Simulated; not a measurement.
# Pt3I3In3, a composed functional: a self-consistent calculation at fixed positions

Program: an electronic-structure code (development build), plane waves with its own PAW datasets. The cell is a known structure type with other elements put in, at an estimated volume. It was generated, and needn't be a real material.

## Input

Lengths are in Å, energies in eV and positions fractional. Keys for the starting density, mixing and convergence are left out.

```yaml
crystal:
  lattice:
    - [8.118223, 0.0, 0.0]
    - [-4.059111, 7.030591, 0.0]
    - [0.0, 0.0, 4.340371]
  atoms:
    - { symbol: Pt, position: [0.3333, 0.6667, 0.0] }
    - { symbol: Pt, position: [0.6667, 0.3333, 0.0] }
    - { symbol: I, position: [0.605, 0.0, 0.5] }
    - { symbol: I, position: [0.395, 0.395, 0.5] }
    - { symbol: I, position: [0.0, 0.605, 0.5] }
    - { symbol: Pt, position: [0.0, 0.0, 0.5] }
    - { symbol: In, position: [0.265, 0.0, 0.0] }
    - { symbol: In, position: [0.735, 0.735, 0.0] }
    - { symbol: In, position: [0.0, 0.265, 0.0] }
kpoints:
  mp_grid: { grid: [3, 3, 4], shift: [0.0, 0.0, 0.0] }
magnetization:
  spin_polarized: false
scf:
  occupations: { method: fermi_dirac }
  lower_state_search: "off"
hamiltonian:
  pseudopotentials: { kind: paw }
  xc:
    exchange: { pbe: { weight: 1.0, kappa: 0.807, mu: 0.2769 } }
    correlation: lyp
basis:
  ecutwfc: 420
```

## Result

- Free energy: -77392.0838 eV per cell, -8599.1204 eV per atom (its zero depends on the PAW datasets)
- Energy extrapolated to zero smearing: -77391.9771 eV per cell
- Valence electrons: 144
- k-points at the start of the run: 12
- Spin: not polarised

Electrons near each atom are the smooth valence density's integral over a sphere (radii in Å: Pt 1.40, I 1.40, In 1.40). The spheres may overlap, only waves up to 11 Å⁻¹ are summed, and the values aren't ionic charges.

| Atom | Electrons |
|---|---|
| Pt 1 | 16.70 |
| Pt 2 | 16.70 |
| I 3 | 15.00 |
| I 4 | 15.00 |
| I 5 | 15.00 |
| Pt 6 | 16.77 |
| In 7 | 11.32 |
| In 8 | 11.32 |
| In 9 | 11.32 |

Long-wave Fourier components of the smooth valence density, as its integral over the cell times exp(-iG·r), in electrons:

| h k l | d, Å | Re | Im |
|---|---|---|---|
| 1 0 0 | 7.031 | 0.49 | 0.00 |
| 0 1 0 | 7.031 | 0.49 | 0.00 |
| 1 -1 0 | 7.031 | 0.47 | 0.00 |
| 0 0 1 | 4.340 | 4.29 | 0.00 |
| 1 1 0 | 4.059 | 13.2 | 7.06 |
| 2 -1 0 | 4.059 | 13.2 | -7.06 |
| 1 -2 0 | 4.059 | 13.2 | 7.06 |
| 0 1 1 | 3.693 | -11.6 | 0.00 |
| 0 1 -1 | 3.693 | -11.6 | 0.00 |
| 1 0 1 | 3.693 | -11.6 | 0.00 |
| 1 0 -1 | 3.693 | -11.6 | 0.00 |
| 1 -1 1 | 3.693 | -11.6 | 0.00 |
| 1 -1 -1 | 3.693 | -11.6 | 0.00 |
| 2 0 0 | 3.515 | 8.88 | 0.00 |

This state isn't known to be the ground state.
